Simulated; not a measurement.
# GeCs2F6, PBE: a self-consistent calculation at fixed positions

Program: an electronic-structure code (development build), plane waves with its own PAW datasets. The cell is strained, with displaced atoms. It was generated, and needn't be a real material.

## Input

Lengths are in Å, energies in eV and positions fractional. Keys for the starting density, mixing and convergence are left out.

```yaml
crystal:
  lattice:
    - [-0.041623, 4.508966, 4.525666]
    - [4.34139, 0.050556, 4.433487]
    - [4.336932, 4.412329, 0.055014]
  atoms:
    - { symbol: Ge, position: [0.01824, 0.974441, 0.994117] }
    - { symbol: Cs, position: [0.326373, 0.233242, 0.219081] }
    - { symbol: Cs, position: [0.775909, 0.736623, 0.732208] }
    - { symbol: F, position: [0.819199, 0.20613, 0.169967] }
    - { symbol: F, position: [0.202547, 0.805329, 0.16905] }
    - { symbol: F, position: [0.192594, 0.796773, 0.792861] }
    - { symbol: F, position: [0.777703, 0.190157, 0.835207] }
    - { symbol: F, position: [0.184483, 0.179783, 0.795685] }
    - { symbol: F, position: [0.784254, 0.804389, 0.171117] }
kpoints:
  mp_grid: { grid: [4, 4, 4], shift: [0.0, 0.0, 0.5] }
magnetization:
  spin_polarized: false
scf:
  occupations: { method: fermi_dirac }
  lower_state_search: "off"
hamiltonian:
  pseudopotentials: { kind: paw }
  xc: pbe
basis:
  ecutwfc: 420
```

## Result

- Free energy: -20492.4483 eV per cell, -2276.9387 eV per atom (its zero depends on the PAW datasets)
- Energy extrapolated to zero smearing: -20492.4483 eV per cell
- Valence electrons: 74
- k-points at the start of the run: 32
- Spin: not polarised

Electrons near each atom are the smooth valence density's integral over a sphere (radii in Å: Ge 1.40, Cs 1.40, F 0.96). The spheres may overlap, only waves up to 11 Å⁻¹ are summed, and the values aren't ionic charges.

| Atom | Electrons |
|---|---|
| Ge 1 | 17.32 |
| Cs 2 | 6.74 |
| Cs 3 | 6.71 |
| F 4 | 6.78 |
| F 5 | 6.90 |
| F 6 | 6.86 |
| F 7 | 6.79 |
| F 8 | 6.87 |
| F 9 | 6.76 |

Long-wave Fourier components of the smooth valence density, as its integral over the cell times exp(-iG·r), in electrons:

| h k l | d, Å | Re | Im |
|---|---|---|---|
| 1 0 0 | 5.186 | 22.0 | -0.22 |
| 1 1 1 | 5.121 | 25.3 | 2.51 |
| 0 1 0 | 5.046 | 24.8 | 2.02 |
| 0 0 1 | 5.039 | 28.3 | 1.50 |
| 1 1 0 | 4.450 | 16.6 | 1.78 |
| 1 0 1 | 4.433 | 16.7 | 3.99 |
| 0 1 1 | 4.360 | 16.0 | 0.54 |
| 2 1 1 | 3.194 | 9.28 | -6.76 |
| 1 0 -1 | 3.127 | 9.53 | -2.29 |
| 1 -1 0 | 3.125 | 8.32 | -4.84 |
| 1 2 1 | 3.102 | 9.22 | 0.16 |
| 1 1 2 | 3.093 | 10.9 | 3.58 |
| 0 1 -1 | 3.090 | 11.9 | -0.38 |
| 2 1 0 | 2.711 | 7.75 | -3.74 |

This state isn't known to be the ground state.
